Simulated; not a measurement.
# Ru2Si2Li, PBE: a self-consistent calculation at fixed positions

Program: an electronic-structure code (development build), plane waves with its own PAW datasets. The cell is a known structure type with other elements put in, then strained and with its atoms displaced. It was generated, and needn't be a real material.

## Input

Lengths are in Å, energies in eV and positions fractional. Keys for the starting density, mixing and convergence are left out.

```yaml
crystal:
  lattice:
    - [-0.005985, 3.79725, -0.036581]
    - [3.802577, -0.005985, -0.002075]
    - [1.900827, 1.940247, -4.661064]
  atoms:
    - { symbol: Ru, position: [0.773761, 0.238462, 0.487667] }
    - { symbol: Ru, position: [0.248906, 0.756174, 0.492146] }
    - { symbol: Si, position: [0.339028, 0.342372, 0.273053] }
    - { symbol: Si, position: [0.655499, 0.619498, 0.760608] }
    - { symbol: Li, position: [0.04548, 0.010716, 0.995815] }
kpoints:
  mp_grid: { grid: [5, 5, 4], shift: [0.5, 0.5, 0.0] }
magnetization:
  spin_polarized: false
scf:
  occupations: { method: fermi_dirac }
  lower_state_search: "off"
hamiltonian:
  pseudopotentials: { kind: paw }
  xc: pbe
basis:
  ecutwfc: 420
```

## Result

- Free energy: -13232.9822 eV per cell, -2646.5964 eV per atom (its zero depends on the PAW datasets)
- Energy extrapolated to zero smearing: -13232.9396 eV per cell
- Valence electrons: 43
- k-points at the start of the run: 51
- Spin: not polarised

Electrons near each atom are the smooth valence density's integral over a sphere (radii in Å: Ru 1.40, Si 1.40, Li 1.40). The spheres may overlap, only waves up to 11 Å⁻¹ are summed, and the values aren't ionic charges.

| Atom | Electrons |
|---|---|
| Ru 1 | 16.07 |
| Ru 2 | 16.07 |
| Si 3 | 5.38 |
| Si 4 | 4.45 |
| Li 5 | 2.77 |

Long-wave Fourier components of the smooth valence density, as its integral over the cell times exp(-iG·r), in electrons:

| h k l | d, Å | Re | Im |
|---|---|---|---|
| 0 0 1 | 4.641 | -23.6 | -1.57 |
| 1 0 1 | 3.538 | -2.15 | -0.28 |
| 0 1 1 | 3.520 | -1.91 | -0.23 |
| 0 1 0 | 3.517 | 1.22 | -0.39 |
| 1 0 0 | 3.491 | 2.00 | -0.76 |
| 1 -1 0 | 2.691 | -13.9 | 0.98 |
| 1 1 1 | 2.683 | -14.2 | -0.66 |
| 1 0 2 | 2.421 | 3.10 | -0.44 |
| 0 1 2 | 2.401 | 3.68 | 0.12 |
| 0 1 -1 | 2.399 | 1.80 | 0.05 |
| 1 0 -1 | 2.376 | 0.97 | -0.22 |
| 1 -1 1 | 2.341 | 16.2 | -0.70 |
| 1 1 2 | 2.337 | 16.3 | 0.54 |
| 0 0 2 | 2.321 | 15.2 | 2.08 |

This state isn't known to be the ground state.
